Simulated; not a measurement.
# IrCs2Br6, PBE +U with spin-orbit coupling: a self-consistent calculation at fixed positions

Program: an electronic-structure code (development build), plane waves with its own PAW datasets. The cell is a known structure type with other elements put in, at an estimated volume. It was generated, and needn't be a real material.

## Input

Lengths are in Å, energies in eV and positions fractional. Keys for the starting density, mixing and convergence are left out.

```yaml
crystal:
  lattice:
    - [0.0, 5.64658232, 5.64658232]
    - [5.64658232, 0.0, 5.64658232]
    - [5.64658232, 5.64658232, 0.0]
  atoms:
    - { symbol: Ir, position: [0.0, 0.0, 0.0] }
    - { symbol: Cs, position: [0.25, 0.25, 0.25] }
    - { symbol: Cs, position: [0.75, 0.75, 0.75] }
    - { symbol: Br, position: [0.775690454, 0.224309546, 0.224309546] }
    - { symbol: Br, position: [0.224309546, 0.775690454, 0.775690454] }
    - { symbol: Br, position: [0.224309546, 0.775690454, 0.224309546] }
    - { symbol: Br, position: [0.775690454, 0.224309546, 0.775690454] }
    - { symbol: Br, position: [0.224309546, 0.224309546, 0.775690454] }
    - { symbol: Br, position: [0.775690454, 0.775690454, 0.224309546] }
kpoints:
  mp_grid: { grid: [3, 3, 3], shift: [0.0, 0.0, 0.0] }
magnetization:
  noncollinear: true
  spin_orbit: true
scf:
  occupations: { method: fermi_dirac, width: 0.0941 }
hamiltonian:
  pseudopotentials: { kind: paw_fr }
  xc: pbe
  hubbard:
    projectors: all-electron-ortho-atomic
    sites: [{ species: Ir, l: d, u_eff: 1.7 }]
basis:
  ecutwfc: 420
```

## Result

- Free energy: -40026.5333 eV per cell, -4447.3926 eV per atom (its zero depends on the PAW datasets)
- Energy extrapolated to zero smearing: -40026.4641 eV per cell
- Valence electrons: 77
- k-points at the start of the run: 4
- Spin: spinor wavefunctions, with every site's spin moment under 0.01 μB

Electrons near each atom are the smooth valence density's integral over a sphere (radii in Å: Ir 1.40, Cs 1.40, Br 1.40). The spheres may overlap, only waves up to 11 Å⁻¹ are summed, and the values aren't ionic charges.

| Atom | Electrons |
|---|---|
| Ir 1 | 15.76 |
| Cs 2 | 6.67 |
| Cs 3 | 6.67 |
| Br 4 | 6.06 |
| Br 5 | 6.06 |
| Br 6 | 6.06 |
| Br 7 | 6.06 |
| Br 8 | 6.06 |
| Br 9 | 6.06 |

Eigenvalues of the Hubbard occupation matrices (spin and orbital together):

- Ir 1 5d: 0.53 0.53 0.53 0.53 0.74 0.74 0.99 0.99 0.99 0.99

Long-wave Fourier components of the smooth valence density, as its integral over the cell times exp(-iG·r), in electrons:

| h k l | d, Å | Re | Im |
|---|---|---|---|
| 0 0 1 | 6.520 | 20.5 | 0.00 |
| 0 1 0 | 6.520 | 20.5 | 0.00 |
| 1 0 0 | 6.520 | 20.5 | 0.00 |
| 1 1 1 | 6.520 | 20.5 | 0.00 |
| 0 1 1 | 5.647 | 13.2 | 0.00 |
| 1 0 1 | 5.647 | 13.2 | 0.00 |
| 1 1 0 | 5.647 | 13.2 | 0.00 |
| 0 1 -1 | 3.993 | 13.7 | 0.00 |
| 1 0 -1 | 3.993 | 13.7 | 0.00 |
| 1 1 2 | 3.993 | 13.7 | 0.00 |
| 1 2 1 | 3.993 | 13.7 | 0.00 |
| 1 -1 0 | 3.993 | 13.7 | 0.00 |
| 2 1 1 | 3.993 | 13.7 | 0.00 |
| 0 1 2 | 3.405 | 9.90 | 0.00 |

A later search on this cell and these settings reached a state 12 meV per atom lower, so the state above isn't the ground state.
